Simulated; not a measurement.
# Au3Tl3Y3, a composed functional: a self-consistent calculation at fixed positions

Program: an electronic-structure code (development build), plane waves with its own PAW datasets. The cell is a known structure type with other elements put in, then strained and with its atoms displaced. It was generated, and needn't be a real material.

## Input

Lengths are in Å, energies in eV and positions fractional. Keys for the starting density, mixing and convergence are left out.

```yaml
crystal:
  lattice:
    - [3.995162, 6.732367, 0.034849]
    - [-3.848835, 6.647885, 0.077322]
    - [-0.020562, 0.031353, 3.819151]
  atoms:
    - { symbol: Au, position: [0.984321, 0.969634, 0.51329] }
    - { symbol: Tl, position: [0.227978, 0.753232, 0.975524] }
    - { symbol: Tl, position: [0.734009, 0.007797, 0.048718] }
    - { symbol: Tl, position: [0.044659, 0.244849, 0.027061] }
    - { symbol: Au, position: [0.349874, 0.318626, 0.970351] }
    - { symbol: Au, position: [0.681914, 0.670446, 0.972938] }
    - { symbol: "Y", position: [0.643382, 0.401803, 0.507944] }
    - { symbol: "Y", position: [0.404415, 0.975114, 0.524465] }
    - { symbol: "Y", position: [0.017393, 0.606322, 0.499114] }
kpoints:
  mp_grid: { grid: [2, 2, 3], shift: [0, 0, 0] }
magnetization:
  spin_polarized: false
scf:
  occupations: { method: fermi_dirac }
hamiltonian:
  pseudopotentials: { kind: paw }
  xc:
    exchange: pbe
    correlation: pbe
    exx: { coeff: 0.434, omega: 0.232 }
basis:
  ecutwfc: 420
```

## Result

The hybrid ran on the mesh above. Its free energy and density were then corrected to a 3×3×5 mesh, by adding the change that a PBE run showed between the two meshes.

- Free energy: -85377.5827 eV per cell, -9486.3981 eV per atom (its zero depends on the PAW datasets)
- Valence electrons: 129
- k-points at the start of the run: 8
- Spin: not polarised

Electrons near each atom are the smooth valence density's integral over a sphere (radii in Å: Au 1.40, Tl 1.40, Y 1.40). The spheres may overlap, only waves up to 11 Å⁻¹ are summed, and the values aren't ionic charges.

| Atom | Electrons |
|---|---|
| Au 1 | 18.28 |
| Tl 2 | 11.58 |
| Tl 3 | 11.58 |
| Tl 4 | 11.46 |
| Au 5 | 17.99 |
| Au 6 | 18.04 |
| Y 7 | 8.72 |
| Y 8 | 8.78 |
| Y 9 | 8.87 |

Long-wave Fourier components of the smooth valence density, as its integral over the cell times exp(-iG·r), in electrons:

| h k l | d, Å | Re | Im |
|---|---|---|---|
| 1 0 0 | 6.831 | 7.03 | 1.35 |
| 0 1 0 | 6.702 | 7.68 | 4.00 |
| 1 1 0 | 6.688 | 1.16 | 5.34 |
| 1 -1 0 | 3.921 | 23.6 | -2.58 |
| 2 1 0 | 3.913 | 25.0 | 1.28 |
| 1 2 0 | 3.840 | 21.6 | 10.8 |
| 0 0 1 | 3.819 | 19.2 | 4.74 |
| 2 0 0 | 3.415 | -1.96 | -4.33 |
| 0 2 0 | 3.351 | -2.51 | 4.34 |
| 2 2 0 | 3.344 | -1.39 | 9.99 |
| 0 1 1 | 3.344 | -15.0 | -6.99 |
| 1 1 1 | 3.340 | -16.9 | -0.63 |
| 1 0 -1 | 3.335 | -18.5 | 0.05 |
| 1 0 1 | 3.332 | -12.0 | -6.05 |

This state isn't known to be the ground state.
